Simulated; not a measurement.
# P2Sb2O8, a composed functional: a self-consistent calculation at fixed positions

Program: an electronic-structure code (development build), plane waves with its own PAW datasets. The cell is a known structure type with other elements put in, then strained and with its atoms displaced. It was generated, and needn't be a real material.

## Input

Lengths are in Å, energies in eV and positions fractional. Keys for the starting density, mixing and convergence are left out.

```yaml
crystal:
  lattice:
    - [4.57975, -0.044189, 0.129669]
    - [-0.063832, 6.677078, 0.134453]
    - [-0.170655, 0.10587, 5.228229]
  atoms:
    - { symbol: P, position: [0.728451, 0.246091, 0.101614] }
    - { symbol: P, position: [0.327923, 0.75947, 0.923054] }
    - { symbol: Sb, position: [0.184849, 0.266427, 0.684178] }
    - { symbol: Sb, position: [0.816375, 0.769994, 0.298059] }
    - { symbol: O, position: [0.861298, 0.249586, 0.831347] }
    - { symbol: O, position: [0.185647, 0.755401, 0.179141] }
    - { symbol: O, position: [0.353937, 0.243909, 0.011282] }
    - { symbol: O, position: [0.630983, 0.747249, 0.973365] }
    - { symbol: O, position: [0.815602, 0.065642, 0.277772] }
    - { symbol: O, position: [0.211514, 0.56815, 0.693116] }
    - { symbol: O, position: [0.187227, 0.94219, 0.716432] }
    - { symbol: O, position: [0.810205, 0.454263, 0.290042] }
kpoints:
  mp_grid: { grid: [4, 3, 4], shift: [0.0, 0.5, 0.5] }
magnetization:
  spin_polarized: false
scf:
  occupations: { method: cold, width: 0.0167 }
  lower_state_search: "off"
hamiltonian:
  pseudopotentials: { kind: paw }
  xc: { exchange: r2scan, correlation: pbesol }
basis:
  ecutwfc: 500
```

## Result

- Free energy: -19095.4923 eV per cell, -1591.2910 eV per atom (its zero depends on the PAW datasets)
- Energy extrapolated to zero smearing: -19095.4923 eV per cell
- Valence electrons: 88
- k-points at the start of the run: 24
- Spin: not polarised

Electrons near each atom are the smooth valence density's integral over a sphere (radii in Å: P 1.39, Sb 1.40, O 0.95). The spheres may overlap, only waves up to 11 Å⁻¹ are summed, and the values aren't ionic charges.

| Atom | Electrons |
|---|---|
| P 1 | 7.74 |
| P 2 | 8.76 |
| Sb 3 | 14.29 |
| Sb 4 | 13.83 |
| O 5 | 6.22 |
| O 6 | 6.15 |
| O 7 | 5.86 |
| O 8 | 6.18 |
| O 9 | 5.99 |
| O 10 | 5.73 |
| O 11 | 5.77 |
| O 12 | 5.74 |

Long-wave Fourier components of the smooth valence density, as the integral over the cell of the density times exp(-iG·r), in electrons:

| h k l | d, Å | Re | Im |
|---|---|---|---|
| 0 1 0 | 6.672 | 0.75 | 0.42 |
| 0 0 1 | 5.228 | 7.16 | -0.61 |
| 1 0 0 | 4.581 | 13.4 | -1.39 |
| 0 1 1 | 4.199 | 19.4 | -1.38 |
| 0 1 -1 | 4.036 | -16.1 | 2.38 |
| 1 -1 0 | 3.809 | 7.87 | 3.98 |
| 1 1 0 | 3.744 | -6.17 | -0.95 |
| 1 0 -1 | 3.452 | -36.9 | 1.72 |
| 1 0 1 | 3.439 | 18.8 | 0.69 |
| 0 2 0 | 3.336 | -27.2 | 2.85 |
| 1 -1 -1 | 3.118 | 6.21 | -0.49 |
| 1 1 1 | 3.073 | 13.1 | -3.18 |
| 1 -1 1 | 3.041 | -12.8 | 0.34 |
| 1 1 -1 | 3.016 | -6.14 | -1.48 |

This state isn't known to be the ground state.
